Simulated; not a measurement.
# Bi2Fe2O6, r2SCAN +U: a self-consistent calculation at fixed positions

Program: an electronic-structure code (development build), plane waves with its own PAW datasets. The cell matches entry 2102916 of the Crystallography Open Database, at 1.011 times its volume per atom.

## Input

Lengths are in Å, energies in eV and positions fractional. Keys for the starting density, mixing and convergence are left out.

```yaml
crystal:
  lattice:
    - [2.81248852, 1.6237939, 4.66884656]
    - [-2.81248852, 1.6237939, 4.66884656]
    - [0.0, -3.24757777, 4.66884656]
  atoms:
    - { symbol: Bi, position: [0.0, 0.0, 0.0] }
    - { symbol: Bi, position: [0.5, 0.5, 0.5] }
    - { symbol: Fe, position: [0.22182, 0.22182, 0.22182] }
    - { symbol: Fe, position: [0.72182, 0.72182, 0.72182] }
    - { symbol: O, position: [0.40214, 0.52234, 0.93644] }
    - { symbol: O, position: [0.93644, 0.40214, 0.52234] }
    - { symbol: O, position: [0.52234, 0.93644, 0.40214] }
    - { symbol: O, position: [0.43644, 0.02234, 0.90214] }
    - { symbol: O, position: [0.02234, 0.90214, 0.43644] }
    - { symbol: O, position: [0.90214, 0.43644, 0.02234] }
kpoints:
  mp_grid: { grid: [4, 4, 4], shift: [0.0, 0.0, 0.0] }
magnetization:
  spin_polarized: true
scf:
  occupations: { method: cold, width: 0.1675 }
hamiltonian:
  pseudopotentials: { kind: paw }
  xc: r2scan
  hubbard:
    projectors: all-electron-ortho-atomic
    sites: [{ species: Fe, l: d, u_eff: 4.78 }]
basis:
  ecutwfc: 500
```

## Result

- Free energy: -37201.1318 eV per cell, -3720.1132 eV per atom (its zero depends on the PAW datasets)
- Energy extrapolated to zero smearing: -37201.1318 eV per cell
- Valence electrons: 98
- k-points at the start of the run: 36 (the crystal's symmetry wasn't imposed)
- Spin: collinear
- Total spin moment of the cell: about 0.0 μB

Electrons near each atom are the smooth valence density's integral over a sphere (radii in Å: Bi 1.40, Fe 1.40, O 0.95). The spheres may overlap, only waves up to 11 Å⁻¹ are summed, and the values aren't ionic charges. The spin moments are the program's own, from other spheres that don't overlap.

| Atom | Electrons | Spin moment, μB |
|---|---|---|
| Bi 1 | 12.58 | 0.00 |
| Bi 2 | 12.58 | 0.00 |
| Fe 3 | 15.64 | 3.99 |
| Fe 4 | 15.64 | -3.99 |
| O 5 | 5.72 | 0.04 |
| O 6 | 5.72 | 0.04 |
| O 7 | 5.72 | 0.04 |
| O 8 | 5.72 | -0.04 |
| O 9 | 5.72 | -0.04 |
| O 10 | 5.72 | -0.04 |

Long-wave Fourier components of the smooth valence density, as its integral over the cell times exp(-iG·r), in electrons:

| h k l | d, Å | Re | Im |
|---|---|---|---|
| 1 1 0 | 3.999 | -10.1 | -15.5 |
| 0 1 1 | 3.999 | -10.1 | -15.5 |
| 1 0 1 | 3.999 | -10.1 | -15.5 |
| 1 2 1 | 2.843 | 26.5 | 7.95 |
| 2 1 1 | 2.843 | 26.5 | 7.95 |
| 1 1 2 | 2.843 | 26.5 | 7.95 |
| 1 -1 0 | 2.812 | 26.4 | 0.00 |
| 0 1 -1 | 2.812 | 26.4 | 0.00 |
| 1 0 -1 | 2.812 | 26.4 | 0.00 |
| 1 2 0 | 2.409 | -8.29 | 6.87 |
| 2 1 0 | 2.409 | 8.29 | -6.87 |
| 0 2 1 | 2.409 | 8.29 | -6.87 |
| 2 0 1 | 2.409 | -8.29 | 6.87 |
| 0 1 2 | 2.409 | -8.29 | 6.87 |

This state isn't known to be the ground state.
